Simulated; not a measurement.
# I2Li2O4H8, PBE: a self-consistent calculation at fixed positions

Program: an electronic-structure code (development build), plane waves with its own PAW datasets. The cell comes from a database entry, at a slightly scaled volume.

## Input

Lengths are in Å, energies in eV and positions fractional. Keys for the starting density, mixing and convergence are left out.

```yaml
crystal:
  lattice:
    - [5.432469, 0.0, 0.0]
    - [2.660635, 6.274163, 0.0]
    - [1.119543, 3.077104, 6.121777]
  atoms:
    - { symbol: I, position: [0.25309, 0.13252, 0.22338] }
    - { symbol: I, position: [0.74691, 0.86748, 0.77662] }
    - { symbol: Li, position: [0.297, 0.406, 0.48] }
    - { symbol: Li, position: [0.703, 0.594, 0.52] }
    - { symbol: O, position: [0.985, 0.7067, 0.308] }
    - { symbol: O, position: [0.015, 0.2933, 0.692] }
    - { symbol: O, position: [0.606, 0.4825, 0.3072] }
    - { symbol: O, position: [0.394, 0.5175, 0.6928] }
    - { symbol: H, position: [0.979161, 0.710554, 0.167861] }
    - { symbol: H, position: [0.020839, 0.289446, 0.832139] }
    - { symbol: H, position: [0.071801, 0.81468, 0.287168] }
    - { symbol: H, position: [0.928199, 0.18532, 0.712832] }
    - { symbol: H, position: [0.564661, 0.62891, 0.172618] }
    - { symbol: H, position: [0.435339, 0.37109, 0.827382] }
    - { symbol: H, position: [0.72709, 0.363156, 0.263887] }
    - { symbol: H, position: [0.27291, 0.636844, 0.736113] }
kpoints:
  mp_grid: { grid: [4, 3, 3], shift: [0.5, 0.5, 0.0] }
magnetization:
  spin_polarized: false
scf:
  occupations: { method: fermi_dirac }
  lower_state_search: "off"
hamiltonian:
  pseudopotentials: { kind: paw }
  xc: pbe
basis:
  ecutwfc: 420
```

## Result

- Free energy: -17839.4599 eV per cell, -1114.9662 eV per atom (its zero depends on the PAW datasets)
- Energy extrapolated to zero smearing: -17839.4599 eV per cell
- Valence electrons: 72
- k-points at the start of the run: 18
- Spin: not polarised

Electrons near each atom are the smooth valence density's integral over a sphere (radii in Å: I 1.40, Li 1.40, O 0.95, H 0.66). The spheres may overlap, only waves up to 11 Å⁻¹ are summed, and the values aren't ionic charges.

| Atom | Electrons |
|---|---|
| I 1 | 15.13 |
| I 2 | 15.13 |
| Li 3 | 3.13 |
| Li 4 | 3.13 |
| O 5 | 6.03 |
| O 6 | 6.03 |
| O 7 | 6.03 |
| O 8 | 6.03 |
| H 9 | 1.05 |
| H 10 | 1.05 |
| H 11 | 1.05 |
| H 12 | 1.05 |
| H 13 | 1.05 |
| H 14 | 1.05 |
| H 15 | 1.04 |
| H 16 | 1.04 |

Long-wave Fourier components of the smooth valence density, as its integral over the cell times exp(-iG·r), in electrons:

| h k l | d, Å | Re | Im |
|---|---|---|---|
| 0 0 1 | 6.122 | -7.04 | 0.00 |
| 0 1 0 | 5.606 | -0.46 | 0.00 |
| 0 1 1 | 5.561 | 1.47 | 0.00 |
| 1 0 0 | 4.999 | 1.64 | 0.00 |
| 1 1 0 | 4.660 | -14.3 | 0.00 |
| 1 1 1 | 4.546 | -16.9 | 0.00 |
| 1 0 -1 | 3.926 | 16.9 | 0.00 |
| 1 0 1 | 3.820 | -16.3 | 0.00 |
| 0 1 -1 | 3.437 | 16.9 | 0.00 |
| 0 1 2 | 3.406 | -16.6 | 0.00 |
| 1 2 1 | 3.299 | 0.80 | 0.00 |
| 1 -1 -1 | 3.223 | 29.8 | 0.00 |
| 1 1 -1 | 3.209 | 6.21 | 0.00 |
| 1 -1 0 | 3.201 | 23.8 | 0.00 |

This state isn't known to be the ground state.
